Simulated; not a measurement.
# Sn2Ir2, r2SCAN +U: a self-consistent calculation at fixed positions

Program: an electronic-structure code (development build), plane waves with its own PAW datasets. The cell is strained, with displaced atoms. It was generated, and needn't be a real material.

## Input

Lengths are in Å, energies in eV and positions fractional. Keys for the starting density, mixing and convergence are left out.

```yaml
crystal:
  lattice:
    - [1.926526, 3.555392, 0.003568]
    - [-2.012921, 3.605272, -0.051962]
    - [0.077519, -0.039005, 5.337923]
  atoms:
    - { symbol: Sn, position: [0.366999, 0.291339, 0.257318] }
    - { symbol: Sn, position: [0.587923, 0.803419, 0.684992] }
    - { symbol: Ir, position: [0.013769, 0.955202, 0.960112] }
    - { symbol: Ir, position: [0.965244, 0.070075, 0.470747] }
kpoints:
  mp_grid: { grid: [5, 5, 4], shift: [0.0, 0.0, 0.0] }
magnetization:
  spin_polarized: false
scf:
  occupations: { method: fermi_dirac }
  lower_state_search: "off"
hamiltonian:
  pseudopotentials: { kind: paw }
  xc: r2scan
  hubbard:
    projectors: all-electron-ortho-atomic
    sites: [{ species: Ir, l: d, u_eff: 2.99 }]
basis:
  ecutwfc: 500
```

## Result

- Free energy: -35969.6834 eV per cell, -8992.4208 eV per atom (its zero depends on the PAW datasets)
- Energy extrapolated to zero smearing: -35969.6532 eV per cell
- Valence electrons: 62
- k-points at the start of the run: 51
- Spin: not polarised

Electrons near each atom are the smooth valence density's integral over a sphere (radii in Å: Sn 1.40, Ir 1.40). The spheres may overlap, only waves up to 11 Å⁻¹ are summed, and the values aren't ionic charges.

| Atom | Electrons |
|---|---|
| Sn 1 | 12.57 |
| Sn 2 | 12.65 |
| Ir 3 | 16.23 |
| Ir 4 | 16.62 |

Eigenvalues of the Hubbard occupation matrices (for one spin):

- Ir 3 5d: 0.77 0.78 0.80 0.92 0.93
- Ir 4 5d: 0.79 0.79 0.81 0.91 0.92

Long-wave Fourier components of the smooth valence density, as the integral over the cell of the density times exp(-iG·r), in electrons:

| h k l | d, Å | Re | Im |
|---|---|---|---|
| 0 0 1 | 5.336 | -5.23 | 0.02 |
| 1 1 0 | 3.579 | 10.6 | 1.62 |
| 0 1 0 | 3.486 | 22.0 | -1.90 |
| 1 0 0 | 3.415 | 8.57 | -0.47 |
| 1 1 -1 | 2.991 | -7.95 | 6.52 |
| 0 1 -1 | 2.962 | 15.6 | -0.97 |
| 1 1 1 | 2.954 | 13.0 | 5.04 |
| 1 0 1 | 2.900 | -6.04 | -4.47 |
| 0 1 1 | 2.877 | -16.4 | 9.20 |
| 1 0 -1 | 2.853 | 11.8 | -4.00 |
| 0 0 2 | 2.668 | 3.77 | 2.82 |
| 1 1 -2 | 2.153 | 20.9 | -10.9 |
| 0 1 -2 | 2.152 | 6.51 | -2.84 |
| 1 1 2 | 2.125 | 14.2 | 5.62 |

This state isn't known to be the ground state.
